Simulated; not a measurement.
# Sb2In2, r2SCAN: a self-consistent calculation at fixed positions

Program: an electronic-structure code (development build), plane waves with its own PAW datasets. The cell is strained, with displaced atoms. It was generated, and needn't be a real material.

## Input

Lengths are in Å, energies in eV and positions fractional. Keys for the starting density, mixing and convergence are left out.

```yaml
crystal:
  lattice:
    - [5.825479, -0.062629, -0.014338]
    - [-0.058737, 5.258006, 0.093516]
    - [-0.007689, 0.05347, 3.041433]
  atoms:
    - { symbol: Sb, position: [0.003909, 0.485421, 0.158469] }
    - { symbol: Sb, position: [0.491588, 0.00256, 0.810864] }
    - { symbol: In, position: [0.000741, 0.014568, 0.995192] }
    - { symbol: In, position: [0.491953, 0.488066, 0.971514] }
kpoints:
  mp_grid: { grid: [3, 4, 6], shift: [0.5, 0.0, 0.5] }
magnetization:
  spin_polarized: false
scf:
  occupations: { method: fermi_dirac }
  lower_state_search: "off"
hamiltonian:
  pseudopotentials: { kind: paw }
  xc: r2scan
basis:
  ecutwfc: 500
```

## Result

- Free energy: -24220.3987 eV per cell, -6055.0997 eV per atom (its zero depends on the PAW datasets)
- Energy extrapolated to zero smearing: -24220.3650 eV per cell
- Valence electrons: 56
- k-points at the start of the run: 36
- Spin: not polarised

Electrons near each atom are the smooth valence density's integral over a sphere (radii in Å: Sb 1.40, In 1.40). The spheres may overlap, only waves up to 11 Å⁻¹ are summed, and the values aren't ionic charges.

| Atom | Electrons |
|---|---|
| Sb 1 | 13.31 |
| Sb 2 | 13.29 |
| In 3 | 11.64 |
| In 4 | 11.63 |

Long-wave Fourier components of the smooth valence density, as its integral over the cell times exp(-iG·r), in electrons:

| h k l | d, Å | Re | Im |
|---|---|---|---|
| 1 0 0 | 5.824 | 0.03 | -1.59 |
| 0 1 0 | 5.255 | 0.04 | -3.07 |
| 1 -1 0 | 3.945 | -3.08 | 1.08 |
| 1 1 0 | 3.860 | -3.18 | -0.84 |
| 0 0 1 | 3.040 | 23.4 | 2.39 |
| 2 0 0 | 2.912 | 31.9 | 1.16 |
| 1 0 -1 | 2.700 | 1.21 | 14.7 |
| 1 0 1 | 2.690 | 1.79 | -15.9 |
| 0 1 1 | 2.672 | -1.65 | 11.6 |
| 0 2 0 | 2.627 | 28.7 | 0.96 |
| 0 1 -1 | 2.592 | -0.84 | -14.3 |
| 2 -1 0 | 2.571 | 0.00 | 2.41 |
| 2 1 0 | 2.524 | 0.04 | -1.42 |
| 1 -1 -1 | 2.443 | 4.26 | 0.06 |

This state isn't known to be the ground state.
